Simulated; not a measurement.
# Cs4Fe2F12Na2, PBE: a self-consistent calculation at fixed positions

Program: an electronic-structure code (development build), plane waves with its own PAW datasets. The cell is a slab in vacuum. It was generated, and needn't be a real material.

## Input

Lengths are in Å, energies in eV and positions fractional. Keys for the starting density, mixing and convergence are left out.

```yaml
crystal:
  lattice:
    - [6.134752, 0.0, 0.0]
    - [2.91453, 5.566772, 0.0]
    - [0.0, 0.0, 20.60682]
  atoms:
    - { symbol: Cs, position: [0.546545, 0.550652, 0.21839] }
    - { symbol: Cs, position: [0.873218, 0.908338, 0.464204] }
    - { symbol: Cs, position: [0.884053, 0.885593, 0.092664] }
    - { symbol: Cs, position: [0.209234, 0.23744, 0.340493] }
    - { symbol: Fe, position: [0.218759, 0.218174, 0.152641] }
    - { symbol: Fe, position: [0.544116, 0.565903, 0.403035] }
    - { symbol: F, position: [0.36128, 0.339633, 0.101179] }
    - { symbol: F, position: [0.682595, 0.713099, 0.348747] }
    - { symbol: F, position: [0.059858, 0.531232, 0.20989] }
    - { symbol: F, position: [0.391282, 0.8764, 0.450798] }
    - { symbol: F, position: [0.050727, 0.076095, 0.208564] }
    - { symbol: F, position: [0.414284, 0.419316, 0.458231] }
    - { symbol: F, position: [0.35468, 0.921815, 0.100013] }
    - { symbol: F, position: [0.704262, 0.269239, 0.347463] }
    - { symbol: F, position: [0.514405, 0.07925, 0.210276] }
    - { symbol: F, position: [0.849476, 0.42491, 0.457056] }
    - { symbol: F, position: [0.906076, 0.372, 0.098808] }
    - { symbol: F, position: [0.249616, 0.714368, 0.342445] }
    - { symbol: Na, position: [0.535103, 0.559627, 0.028031] }
    - { symbol: Na, position: [0.881853, 0.88401, 0.274792] }
kpoints:
  mp_grid: { grid: [4, 3, 1], shift: [0.0, 0.0, 0.0] }
magnetization:
  spin_polarized: false
scf:
  occupations: { method: fermi_dirac }
  lower_state_search: "off"
hamiltonian:
  pseudopotentials: { kind: paw }
  xc: pbe
basis:
  ecutwfc: 420
```

## Result

- Free energy: -44330.3801 eV per cell, -2216.5190 eV per atom (its zero depends on the PAW datasets)
- Energy extrapolated to zero smearing: -44330.1067 eV per cell
- Valence electrons: 170
- k-points at the start of the run: 7
- Spin: not polarised

Electrons near each atom are the smooth valence density's integral over a sphere (radii in Å: Cs 1.40, Fe 1.40, F 0.96, Na 1.40). The spheres may overlap, only waves up to 11 Å⁻¹ are summed, and the values aren't ionic charges.

| Atom | Electrons |
|---|---|
| Cs 1 | 6.71 |
| Cs 2 | 6.69 |
| Cs 3 | 6.68 |
| Cs 4 | 6.71 |
| Fe 5 | 16.21 |
| Fe 6 | 16.11 |
| F 7 | 6.74 |
| F 8 | 6.69 |
| F 9 | 6.66 |
| F 10 | 6.63 |
| F 11 | 6.68 |
| F 12 | 6.65 |
| F 13 | 6.68 |
| F 14 | 6.66 |
| F 15 | 6.67 |
| F 16 | 6.62 |
| F 17 | 6.66 |
| F 18 | 6.66 |
| Na 19 | 8.11 |
| Na 20 | 8.24 |

Long-wave Fourier components of the smooth valence density, as the integral over the cell of the density times exp(-iG·r), in electrons:

| h k l | d, Å | Re | Im |
|---|---|---|---|
| 0 0 1 | 20.607 | -10.8 | -111 |
| 0 0 2 | 10.303 | -2.05 | 0.30 |
| 0 0 3 | 6.869 | -17.8 | -46.1 |
| 0 1 0 | 5.567 | -14.8 | -4.36 |
| 1 0 0 | 5.435 | -16.3 | -5.66 |
| 0 1 1 | 5.374 | 3.23 | -12.5 |
| 0 1 -1 | 5.374 | 16.5 | -18.9 |
| 1 1 0 | 5.310 | 4.71 | -17.5 |
| 1 0 1 | 5.255 | 3.02 | -11.4 |
| 1 0 -1 | 5.255 | 17.8 | -18.9 |
| 0 0 4 | 5.152 | -20.6 | 17.8 |
| 1 1 1 | 5.142 | -24.9 | 4.95 |
| 1 1 -1 | 5.142 | -9.32 | -2.39 |
| 0 1 2 | 4.898 | -41.0 | -9.00 |

This state isn't known to be the ground state. Spin polarisation was switched off, and a magnetic state may lie much lower.
